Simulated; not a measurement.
# BiRbF6, a composed functional: a self-consistent calculation at fixed positions

Program: an electronic-structure code (development build), plane waves with its own PAW datasets. The cell matches entry 1527498 of the Crystallography Open Database, at 1.018 times its volume per atom.

## Input

Lengths are in Å, energies in eV and positions fractional. Keys for the starting density, mixing and convergence are left out.

```yaml
crystal:
  lattice:
    - [3.878341, 2.239159, 2.644906]
    - [-3.878341, 2.239159, 2.644906]
    - [0.0, -4.478327, 2.644906]
  atoms:
    - { symbol: Bi, position: [0.0, 0.0, 0.0] }
    - { symbol: Rb, position: [0.5, 0.5, 0.5] }
    - { symbol: F, position: [0.716, 0.789, 0.103] }
    - { symbol: F, position: [0.103, 0.716, 0.789] }
    - { symbol: F, position: [0.789, 0.103, 0.716] }
    - { symbol: F, position: [0.284, 0.211, 0.897] }
    - { symbol: F, position: [0.897, 0.284, 0.211] }
    - { symbol: F, position: [0.211, 0.897, 0.284] }
kpoints:
  mp_grid: { grid: [2, 2, 2], shift: [0, 0, 0] }
magnetization:
  spin_polarized: false
scf:
  occupations: { method: cold, width: 0.0397 }
hamiltonian:
  pseudopotentials: { kind: paw }
  xc:
    exchange: pbe
    correlation: pbe
    exx: [{ coeff: 0.201, omega: 1.077 }, { coeff: 0.126 }]
basis:
  ecutwfc: 420
```

## Result

The hybrid ran on the mesh above. Its free energy and density were then corrected to a 4×4×4 mesh, by adding the change that a PBE run showed between the two meshes.

- Free energy: -20515.6075 eV per cell, -2564.4509 eV per atom (its zero depends on the PAW datasets)
- Valence electrons: 66
- k-points at the start of the run: 4
- Spin: not polarised

Electrons near each atom are the smooth valence density's integral over a sphere (radii in Å: Bi 1.40, Rb 1.40, F 0.96). The spheres may overlap, only waves up to 11 Å⁻¹ are summed, and the values aren't ionic charges.

| Atom | Electrons |
|---|---|
| Bi 1 | 14.11 |
| Rb 2 | 7.44 |
| F 3 | 6.79 |
| F 4 | 6.79 |
| F 5 | 6.79 |
| F 6 | 6.79 |
| F 7 | 6.79 |
| F 8 | 6.79 |

Long-wave Fourier components of the smooth valence density, as its integral over the cell times exp(-iG·r), in electrons:

| h k l | d, Å | Re | Im |
|---|---|---|---|
| 0 0 1 | 5.127 | 15.5 | 0.00 |
| 0 1 0 | 5.127 | 15.5 | 0.00 |
| 1 0 0 | 5.127 | 15.5 | 0.00 |
| 0 1 -1 | 3.878 | 11.8 | 0.00 |
| 1 0 -1 | 3.878 | 11.8 | 0.00 |
| 1 -1 0 | 3.878 | 11.8 | 0.00 |
| 0 1 1 | 3.416 | 15.9 | 0.00 |
| 1 0 1 | 3.416 | 15.9 | 0.00 |
| 1 1 0 | 3.416 | 15.9 | 0.00 |
| 1 1 -1 | 3.093 | 10.4 | 0.00 |
| 1 -1 1 | 3.093 | 10.4 | 0.00 |
| 1 -1 -1 | 3.093 | 10.4 | 0.00 |
| 1 1 1 | 2.645 | -20.5 | 0.00 |
| 0 0 2 | 2.563 | -5.32 | 0.00 |

This state isn't known to be the ground state.
